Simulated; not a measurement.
# La3Rh3Ga, a composed functional: a self-consistent calculation at fixed positions

Program: an electronic-structure code (development build), plane waves with its own PAW datasets. The cell is a known structure type with other elements put in, at an estimated volume. It was generated, and needn't be a real material.

## Input

Lengths are in Å, energies in eV and positions fractional. Keys for the starting density, mixing and convergence are left out.

```yaml
crystal:
  lattice:
    - [5.561883, 0.0, 0.0]
    - [0.0, 5.561883, 0.0]
    - [0.0, 0.0, 5.561883]
  atoms:
    - { symbol: La, position: [0.5, 0.5, 0.0] }
    - { symbol: La, position: [0.0, 0.5, 0.5] }
    - { symbol: La, position: [0.5, 0.0, 0.5] }
    - { symbol: Rh, position: [0.5, 0.0, 0.0] }
    - { symbol: Rh, position: [0.0, 0.5, 0.0] }
    - { symbol: Rh, position: [0.0, 0.0, 0.5] }
    - { symbol: Ga, position: [0.5, 0.5, 0.5] }
kpoints:
  mp_grid: { grid: [2, 2, 2], shift: [0, 0, 0] }
magnetization:
  spin_polarized: false
scf:
  occupations: { method: fermi_dirac }
hamiltonian:
  pseudopotentials: { kind: paw }
  xc:
    exchange: pbe
    correlation: pbe
    exx: { coeff: 0.47, omega: 0.331 }
basis:
  ecutwfc: 420
```

## Result

The hybrid ran on the mesh above. Its free energy and density were then corrected to a 3×3×3 mesh, by adding the change that a PBE run showed between the two meshes.

- Free energy: -41777.8823 eV per cell, -5968.2689 eV per atom (its zero depends on the PAW datasets)
- Valence electrons: 97
- k-points at the start of the run: 4
- Spin: not polarised

Electrons near each atom are the smooth valence density's integral over a sphere (radii in Å: La 1.40, Rh 1.40, Ga 1.40). The spheres may overlap, only waves up to 11 Å⁻¹ are summed, and the values aren't ionic charges.

| Atom | Electrons |
|---|---|
| La 1 | 8.38 |
| La 2 | 8.38 |
| La 3 | 8.38 |
| Rh 4 | 16.30 |
| Rh 5 | 16.30 |
| Rh 6 | 16.30 |
| Ga 7 | 12.46 |

Long-wave Fourier components of the smooth valence density, as its integral over the cell times exp(-iG·r), in electrons:

| h k l | d, Å | Re | Im |
|---|---|---|---|
| 0 0 1 | 5.562 | -4.43 | 0.00 |
| 0 1 0 | 5.562 | -4.43 | 0.00 |
| 1 0 0 | 5.562 | -4.43 | 0.00 |
| 0 1 1 | 3.933 | -8.31 | 0.00 |
| 0 1 -1 | 3.933 | -8.31 | 0.00 |
| 1 0 1 | 3.933 | -8.31 | 0.00 |
| 1 0 -1 | 3.933 | -8.31 | 0.00 |
| 1 1 0 | 3.933 | -8.31 | 0.00 |
| 1 -1 0 | 3.933 | -8.31 | 0.00 |
| 1 1 1 | 3.211 | -30.4 | 0.00 |
| 1 1 -1 | 3.211 | -30.4 | 0.00 |
| 1 -1 1 | 3.211 | -30.4 | 0.00 |
| 1 -1 -1 | 3.211 | -30.4 | 0.00 |
| 0 0 2 | 2.781 | 49.4 | 0.00 |

This state isn't known to be the ground state.
